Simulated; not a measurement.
# Sc9Sn3B3, PBE: a self-consistent calculation at fixed positions

Program: an electronic-structure code (development build), plane waves with its own PAW datasets. The cell is a slab in vacuum. It was generated, and needn't be a real material.

## Input

Lengths are in Å, energies in eV and positions fractional. Keys for the starting density, mixing and convergence are left out.

```yaml
crystal:
  lattice:
    - [4.720044, 0.0, 0.0]
    - [-0.136346, 4.767902, 0.0]
    - [0.0, 0.0, 21.747628]
  atoms:
    - { symbol: Sc, position: [0.500751, 0.493118, 0.162093] }
    - { symbol: Sc, position: [0.521679, 0.511188, 0.37868] }
    - { symbol: Sc, position: [0.513456, 0.509294, 0.600557] }
    - { symbol: Sc, position: [0.004773, 0.501237, 0.055875] }
    - { symbol: Sc, position: [0.018989, 0.50173, 0.270263] }
    - { symbol: Sc, position: [0.023327, 0.515377, 0.486085] }
    - { symbol: Sc, position: [0.509091, 0.005006, 0.050036] }
    - { symbol: Sc, position: [0.512502, 0.00654, 0.265663] }
    - { symbol: Sc, position: [0.538724, 0.997758, 0.488026] }
    - { symbol: Sn, position: [0.016074, 0.008059, 0.166537] }
    - { symbol: Sn, position: [0.031703, 0.007146, 0.37641] }
    - { symbol: Sn, position: [0.037565, 0.005318, 0.597368] }
    - { symbol: B, position: [0.498254, 0.48293, 0.053344] }
    - { symbol: B, position: [0.528387, 0.524045, 0.271382] }
    - { symbol: B, position: [0.535723, 0.501867, 0.48879] }
kpoints:
  mp_grid: { grid: [4, 4, 1], shift: [0.5, 0.5, 0.0] }
magnetization:
  spin_polarized: false
scf:
  occupations: { method: fermi_dirac }
  lower_state_search: "off"
hamiltonian:
  pseudopotentials: { kind: paw }
  xc: pbe
basis:
  ecutwfc: 420
```

## Result

- Free energy: -37767.6038 eV per cell, -2517.8403 eV per atom (its zero depends on the PAW datasets)
- Energy extrapolated to zero smearing: -37767.4694 eV per cell
- Valence electrons: 150
- k-points at the start of the run: 8
- Spin: not polarised

Electrons near each atom are the smooth valence density's integral over a sphere (radii in Å: Sc 1.40, Sn 1.40, B 1.15). The spheres may overlap, only waves up to 11 Å⁻¹ are summed, and the values aren't ionic charges.

| Atom | Electrons |
|---|---|
| Sc 1 | 9.53 |
| Sc 2 | 9.52 |
| Sc 3 | 9.31 |
| Sc 4 | 9.48 |
| Sc 5 | 9.55 |
| Sc 6 | 9.52 |
| Sc 7 | 9.46 |
| Sc 8 | 9.54 |
| Sc 9 | 9.49 |
| Sn 10 | 12.26 |
| Sn 11 | 12.24 |
| Sn 12 | 12.18 |
| B 13 | 2.74 |
| B 14 | 2.86 |
| B 15 | 2.83 |

Long-wave Fourier components of the smooth valence density, as its integral over the cell times exp(-iG·r), in electrons:

| h k l | d, Å | Re | Im |
|---|---|---|---|
| 0 0 1 | 21.748 | -29.3 | -58.6 |
| 0 0 2 | 10.874 | 16.0 | -25.0 |
| 0 0 3 | 7.249 | -3.08 | 0.97 |
| 0 0 4 | 5.437 | -5.48 | -16.8 |
| 0 1 0 | 4.768 | 0.59 | -0.11 |
| 1 0 0 | 4.718 | 0.31 | -2.38 |
| 0 1 1 | 4.657 | -3.07 | -1.10 |
| 0 1 -1 | 4.657 | -1.57 | -3.10 |
| 1 0 1 | 4.611 | -3.14 | 0.86 |
| 1 0 -1 | 4.611 | -2.45 | 0.31 |
| 0 1 2 | 4.367 | -3.63 | -0.65 |
| 0 1 -2 | 4.367 | -1.13 | 2.48 |
| 0 0 5 | 4.349 | 11.9 | -11.3 |
| 1 0 2 | 4.328 | -4.44 | 0.27 |

This state isn't known to be the ground state.
